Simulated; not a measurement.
# Au3In3Nd3, PBE: a self-consistent calculation at fixed positions

Program: an electronic-structure code (development build), plane waves with its own PAW datasets. The cell is a crystal's, with a point defect. It was generated, and needn't be a real material.

## Input

Lengths are in Å, energies in eV and positions fractional. Keys for the starting density, mixing and convergence are left out.

```yaml
crystal:
  lattice:
    - [3.880959, 6.623586, -0.040049]
    - [-3.629411, 6.478354, 0.134201]
    - [-0.093096, 0.029042, 4.041457]
  atoms:
    - { symbol: Au, position: [0.990438, 0.017429, 0.531611] }
    - { symbol: Au, position: [0.338121, 0.326958, 0.00323] }
    - { symbol: Au, position: [0.656816, 0.6568, 0.025475] }
    - { symbol: In, position: [0.235206, 0.746799, 0.973718] }
    - { symbol: Nd, position: [0.755582, 0.00161, 0.015287] }
    - { symbol: In, position: [0.977373, 0.266289, 0.992877] }
    - { symbol: Nd, position: [0.568473, 0.416763, 0.494007] }
    - { symbol: In, position: [0.415437, 0.994341, 0.487643] }
    - { symbol: Nd, position: [0.00207, 0.585245, 0.500798] }
kpoints:
  mp_grid: { grid: [3, 3, 5], shift: [0.5, 0.0, 0.5] }
magnetization:
  spin_polarized: false
scf:
  occupations: { method: cold, width: 0.0117 }
  lower_state_search: "off"
hamiltonian:
  pseudopotentials: { kind: paw }
  xc: pbe
basis:
  ecutwfc: 420
```

## Result

- Free energy: -78232.4287 eV per cell, -8692.4921 eV per atom (its zero depends on the PAW datasets)
- Energy extrapolated to zero smearing: -78232.4288 eV per cell
- Valence electrons: 138
- k-points at the start of the run: 23
- Spin: not polarised

Electrons near each atom are the smooth valence density's integral over a sphere (radii in Å: Au 1.40, In 1.40, Nd 1.40). The spheres may overlap, only waves up to 11 Å⁻¹ are summed, and the values aren't ionic charges.

| Atom | Electrons |
|---|---|
| Au 1 | 18.19 |
| Au 2 | 18.01 |
| Au 3 | 17.99 |
| In 4 | 11.67 |
| Nd 5 | 11.82 |
| In 6 | 11.69 |
| Nd 7 | 11.67 |
| In 8 | 11.42 |
| Nd 9 | 11.63 |

Long-wave Fourier components of the smooth valence density, as the integral over the cell of the density times exp(-iG·r), in electrons:

| h k l | d, Å | Re | Im |
|---|---|---|---|
| 1 0 0 | 6.620 | 2.63 | 1.66 |
| 1 1 0 | 6.547 | 6.08 | 0.77 |
| 0 1 0 | 6.401 | 1.16 | -2.27 |
| 0 0 1 | 4.038 | 15.0 | 0.32 |
| 2 1 0 | 3.838 | 25.7 | 0.80 |
| 1 -1 0 | 3.750 | 20.0 | 2.54 |
| 1 2 0 | 3.710 | 20.9 | 1.61 |
| 1 0 -1 | 3.499 | -14.1 | -4.68 |
| 0 1 1 | 3.491 | -14.0 | 2.68 |
| 1 1 1 | 3.461 | -10.4 | 5.07 |
| 1 1 -1 | 3.413 | -8.43 | -5.15 |
| 1 0 1 | 3.397 | -7.46 | 5.69 |
| 0 1 -1 | 3.344 | -15.2 | -2.50 |
| 2 0 0 | 3.310 | 10.6 | 3.91 |

This state isn't known to be the ground state. Spin polarisation was switched off, and a magnetic state may lie much lower.
